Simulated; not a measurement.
# H4Nb2FeC, r2SCAN: a self-consistent calculation at fixed positions

Program: an electronic-structure code (development build), plane waves with its own PAW datasets. The cell is a stack of two films. It was generated, and needn't be a real material.

## Input

Lengths are in Å, energies in eV and positions fractional. Keys for the starting density, mixing and convergence are left out.

```yaml
crystal:
  lattice:
    - [3.014756, -0.024191, -0.006811]
    - [-0.75214, -3.214486, -0.112687]
    - [-0.016877, 0.252653, 7.247962]
  atoms:
    - { symbol: H, position: [0.609253, 0.274867, 0.213034] }
    - { symbol: H, position: [0.026301, 0.879406, 0.570989] }
    - { symbol: H, position: [0.017308, 0.95663, 0.061924] }
    - { symbol: H, position: [0.37547, 0.599921, 0.377206] }
    - { symbol: Nb, position: [0.042371, 0.950154, 0.295357] }
    - { symbol: Nb, position: [0.337028, 0.550115, 0.631592] }
    - { symbol: Fe, position: [0.524406, 0.144368, 0.869952] }
    - { symbol: C, position: [0.013718, 0.653385, 0.84849] }
kpoints:
  mp_grid: { grid: [6, 6, 3], shift: [0.0, 0.0, 0.5] }
magnetization:
  spin_polarized: false
scf:
  occupations: { method: gaussian, width: 0.0238 }
  lower_state_search: "off"
hamiltonian:
  pseudopotentials: { kind: paw }
  xc: r2scan
total_charge: -1
basis:
  ecutwfc: 500
```

## Result

- Free energy: -13909.9196 eV per cell, -1738.7400 eV per atom (its zero depends on the PAW datasets)
- Energy extrapolated to zero smearing: -13909.9188 eV per cell
- Valence electrons: 51
- k-points at the start of the run: 56
- Spin: not polarised

Electrons near each atom are the smooth valence density's integral over a sphere (radii in Å: H 0.66, Nb 1.40, Fe 1.40, C 1.06). The spheres may overlap, only waves up to 11 Å⁻¹ are summed, and the values aren't ionic charges.

| Atom | Electrons |
|---|---|
| H 1 | 0.70 |
| H 2 | 0.80 |
| H 3 | 0.74 |
| H 4 | 0.78 |
| Nb 5 | 11.72 |
| Nb 6 | 12.21 |
| Fe 7 | 16.33 |
| C 8 | 4.03 |

Long-wave Fourier components of the smooth valence density, as its integral over the cell times exp(-iG·r), in electrons:

| h k l | d, Å | Re | Im |
|---|---|---|---|
| 0 0 1 | 7.234 | 0.98 | 9.87 |
| 0 0 2 | 3.617 | -8.97 | 10.7 |
| 0 1 0 | 3.215 | 6.48 | -2.36 |
| 0 1 -1 | 3.017 | 2.20 | -1.19 |
| 1 0 0 | 2.941 | -5.63 | -6.25 |
| 0 1 1 | 2.864 | 11.7 | -13.6 |
| 1 0 -1 | 2.744 | -6.76 | 18.9 |
| 1 0 1 | 2.705 | -4.01 | -7.76 |
| 0 1 -2 | 2.491 | -10.4 | -12.5 |
| 1 -1 0 | 2.456 | -2.40 | -6.68 |
| 0 0 3 | 2.412 | -1.46 | 13.0 |
| 1 -1 1 | 2.352 | -7.36 | -17.2 |
| 0 1 2 | 2.323 | 3.89 | 10.5 |
| 1 0 -2 | 2.305 | 1.90 | 4.94 |

This state isn't known to be the ground state.
